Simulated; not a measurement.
# Cr2F4, r2SCAN +U: a self-consistent calculation at fixed positions

Program: an electronic-structure code (development build), plane waves with its own PAW datasets. The cell matches entry 9009095 of the Crystallography Open Database, at 1.046 times its volume per atom.

## Input

Lengths are in Å, energies in eV and positions fractional. Keys for the starting density, mixing and convergence are left out.

```yaml
crystal:
  lattice:
    - [4.803478, 0.0, 0.0]
    - [0.0, 4.789266, 0.0]
    - [-0.402773, 0.0, 3.535073]
  atoms:
    - { symbol: Cr, position: [0.0, 0.0, 0.0] }
    - { symbol: Cr, position: [0.5, 0.5, 0.5] }
    - { symbol: F, position: [0.297, 0.297, 0.044] }
    - { symbol: F, position: [0.203, 0.797, 0.456] }
    - { symbol: F, position: [0.703, 0.703, 0.956] }
    - { symbol: F, position: [0.797, 0.203, 0.544] }
kpoints:
  mp_grid: { grid: [4, 4, 5], shift: [0.5, 0.0, 0.5] }
magnetization:
  spin_polarized: false
scf:
  occupations: { method: fermi_dirac }
  lower_state_search: "off"
hamiltonian:
  pseudopotentials: { kind: paw }
  xc: r2scan
  hubbard:
    projectors: all-electron-ortho-atomic
    sites: [{ species: Cr, l: d, u_eff: 5.45 }]
basis:
  ecutwfc: 500
```

## Result

- Free energy: -9999.4293 eV per cell, -1666.5716 eV per atom (its zero depends on the PAW datasets)
- Energy extrapolated to zero smearing: -9999.4293 eV per cell
- Valence electrons: 56
- k-points at the start of the run: 30
- Spin: not polarised

Electrons near each atom are the smooth valence density's integral over a sphere (radii in Å: Cr 1.40, F 0.96). The spheres may overlap, only waves up to 11 Å⁻¹ are summed, and the values aren't ionic charges.

| Atom | Electrons |
|---|---|
| Cr 1 | 13.12 |
| Cr 2 | 13.12 |
| F 3 | 6.77 |
| F 4 | 6.77 |
| F 5 | 6.77 |
| F 6 | 6.77 |

Eigenvalues of the Hubbard occupation matrices (for one spin):

- Cr 1 3d: 0.04 0.06 0.12 0.99 0.99
- Cr 2 3d: 0.04 0.06 0.12 0.99 0.99

Long-wave Fourier components of the smooth valence density, as its integral over the cell times exp(-iG·r), in electrons:

| h k l | d, Å | Re | Im |
|---|---|---|---|
| 1 1 0 | 3.381 | 21.8 | 0.00 |
| 1 -1 0 | 3.381 | 21.8 | 0.00 |
| 1 0 -1 | 3.008 | 18.1 | 0.00 |
| 0 1 1 | 2.844 | 11.9 | 0.00 |
| 0 1 -1 | 2.844 | 11.9 | 0.00 |
| 1 0 1 | 2.698 | 6.08 | 0.00 |
| 1 1 -1 | 2.547 | -19.0 | 0.00 |
| 1 -1 -1 | 2.547 | 19.0 | 0.00 |
| 0 2 0 | 2.395 | 0.05 | 0.00 |
| 2 0 0 | 2.386 | 0.06 | 0.00 |
| 1 1 1 | 2.351 | -14.9 | 0.00 |
| 1 -1 1 | 2.351 | 14.9 | 0.00 |
| 1 2 0 | 2.140 | 9.10 | 0.00 |
| 1 -2 0 | 2.140 | -9.10 | 0.00 |

This state isn't known to be the ground state.
